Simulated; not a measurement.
# Ta2O6CoW, r2SCAN: a self-consistent calculation at fixed positions

Program: an electronic-structure code (development build), plane waves with its own PAW datasets. The cell is a known structure type with other elements put in, at an estimated volume. It was generated, and needn't be a real material.

## Input

Lengths are in Å, energies in eV and positions fractional. Keys for the starting density, mixing and convergence are left out.

```yaml
crystal:
  lattice:
    - [0.0, 3.61022166, 3.61022166]
    - [3.61022166, 0.0, 3.61022166]
    - [3.61022166, 3.61022166, 0.0]
  atoms:
    - { symbol: Ta, position: [0.25, 0.25, 0.25] }
    - { symbol: Ta, position: [0.75, 0.75, 0.75] }
    - { symbol: O, position: [0.75, 0.25, 0.25] }
    - { symbol: O, position: [0.25, 0.75, 0.25] }
    - { symbol: O, position: [0.25, 0.75, 0.75] }
    - { symbol: O, position: [0.75, 0.25, 0.75] }
    - { symbol: O, position: [0.25, 0.25, 0.75] }
    - { symbol: O, position: [0.75, 0.75, 0.25] }
    - { symbol: Co, position: [0.0, 0.0, 0.0] }
    - { symbol: W, position: [0.5, 0.5, 0.5] }
kpoints:
  mp_grid: { grid: [4, 4, 4], shift: [0.0, 0.0, 0.0] }
magnetization:
  spin_polarized: false
scf:
  occupations: { method: fermi_dirac }
  lower_state_search: "off"
hamiltonian:
  pseudopotentials: { kind: paw }
  xc: r2scan
basis:
  ecutwfc: 500
```

## Result

- Free energy: -38817.9127 eV per cell, -3881.7913 eV per atom (its zero depends on the PAW datasets)
- Energy extrapolated to zero smearing: -38817.7833 eV per cell
- Valence electrons: 93
- k-points at the start of the run: 8
- Spin: not polarised

Electrons near each atom are the smooth valence density's integral over a sphere (radii in Å: Ta 1.40, O 0.95, Co 1.39, W 1.40). The spheres may overlap, only waves up to 11 Å⁻¹ are summed, and the values aren't ionic charges.

| Atom | Electrons |
|---|---|
| Ta 1 | 10.96 |
| Ta 2 | 10.96 |
| O 3 | 5.95 |
| O 4 | 5.95 |
| O 5 | 5.95 |
| O 6 | 5.95 |
| O 7 | 5.95 |
| O 8 | 5.95 |
| Co 9 | 19.29 |
| W 10 | 15.30 |

Long-wave Fourier components of the smooth valence density, as its integral over the cell times exp(-iG·r), in electrons:

| h k l | d, Å | Re | Im |
|---|---|---|---|
| 1 1 1 | 4.169 | 4.58 | 0.00 |
| 0 0 1 | 4.169 | 4.58 | 0.00 |
| 0 1 0 | 4.169 | 4.58 | 0.00 |
| 1 0 0 | 4.169 | 4.58 | 0.00 |
| 0 1 1 | 3.610 | 16.3 | 0.00 |
| 1 0 1 | 3.610 | 16.3 | 0.00 |
| 1 1 0 | 3.610 | 16.3 | 0.00 |
| 1 1 2 | 2.553 | 20.1 | 0.00 |
| 1 2 1 | 2.553 | 20.1 | 0.00 |
| 1 -1 0 | 2.553 | 20.1 | 0.00 |
| 2 1 1 | 2.553 | 20.1 | 0.00 |
| 0 1 -1 | 2.553 | 20.1 | 0.00 |
| 1 0 -1 | 2.553 | 20.1 | 0.00 |
| 1 2 2 | 2.177 | 5.63 | 0.00 |

This state isn't known to be the ground state.
